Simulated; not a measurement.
# URh3, PBE +U with spin-orbit coupling: a self-consistent calculation at fixed positions

Program: an electronic-structure code (development build), plane waves with its own PAW datasets. The cell matches entry 1539432 of the Crystallography Open Database, at 1.026 times its volume per atom.

## Input

Lengths are in Å, energies in eV and positions fractional. Keys for the starting density, mixing and convergence are left out.

```yaml
crystal:
  lattice:
    - [4.014651, 0.0, 0.0]
    - [0.0, 4.014651, 0.0]
    - [0.0, 0.0, 4.014651]
  atoms:
    - { symbol: U, position: [0.0, 0.0, 0.0] }
    - { symbol: Rh, position: [0.0, 0.5, 0.5] }
    - { symbol: Rh, position: [0.5, 0.0, 0.5] }
    - { symbol: Rh, position: [0.5, 0.5, 0.0] }
kpoints:
  mp_grid: { grid: [5, 5, 5], shift: [0.0, 0.0, 0.0] }
magnetization:
  noncollinear: true
  spin_orbit: true
scf:
  occupations: { method: fermi_dirac }
hamiltonian:
  pseudopotentials: { kind: paw_fr }
  xc: pbe
  hubbard:
    projectors: all-electron-ortho-atomic
    sites: [{ species: Rh, l: d, u_eff: 2.89 }]
basis:
  ecutwfc: 420
```

## Result

- Free energy: -33386.1931 eV per cell, -8346.5483 eV per atom (its zero depends on the PAW datasets)
- Energy extrapolated to zero smearing: -33386.1028 eV per cell
- Valence electrons: 65
- k-points at the start of the run: 10
- Spin: spinor wavefunctions, with every site's spin moment under 0.01 μB

Electrons near each atom are the smooth valence density's integral over a sphere (radii in Å: U 1.40, Rh 1.40). The spheres may overlap, only waves up to 11 Å⁻¹ are summed, and the values aren't ionic charges.

| Atom | Electrons |
|---|---|
| U 1 | 11.03 |
| Rh 2 | 16.47 |
| Rh 3 | 16.47 |
| Rh 4 | 16.47 |

Eigenvalues of the Hubbard occupation matrices (spin and orbital together):

- Rh 2 4d: 0.78 0.78 0.80 0.80 0.81 0.81 0.86 0.86 0.89 0.89
- Rh 3 4d: 0.78 0.78 0.80 0.80 0.81 0.81 0.86 0.86 0.89 0.89
- Rh 4 4d: 0.78 0.78 0.80 0.80 0.81 0.81 0.86 0.86 0.89 0.89

Long-wave Fourier components of the smooth valence density, as the integral over the cell of the density times exp(-iG·r), in electrons:

| h k l | d, Å | Re | Im |
|---|---|---|---|
| 0 0 1 | 4.015 | -5.05 | 0.00 |
| 0 1 0 | 4.015 | -5.05 | 0.00 |
| 1 0 0 | 4.015 | -5.05 | 0.00 |
| 0 1 1 | 2.839 | -5.36 | 0.00 |
| 0 1 -1 | 2.839 | -5.36 | 0.00 |
| 1 0 1 | 2.839 | -5.36 | 0.00 |
| 1 0 -1 | 2.839 | -5.36 | 0.00 |
| 1 1 0 | 2.839 | -5.36 | 0.00 |
| 1 -1 0 | 2.839 | -5.36 | 0.00 |
| 1 1 1 | 2.318 | 27.7 | 0.00 |
| 1 1 -1 | 2.318 | 27.7 | 0.00 |
| 1 -1 1 | 2.318 | 27.7 | 0.00 |
| 1 -1 -1 | 2.318 | 27.7 | 0.00 |
| 0 0 2 | 2.007 | 22.1 | 0.00 |

A later search on this cell and these settings reached a lower state, so the state above isn't the ground state. An open f shell has many self-consistent states, and a run often ends in a higher one.
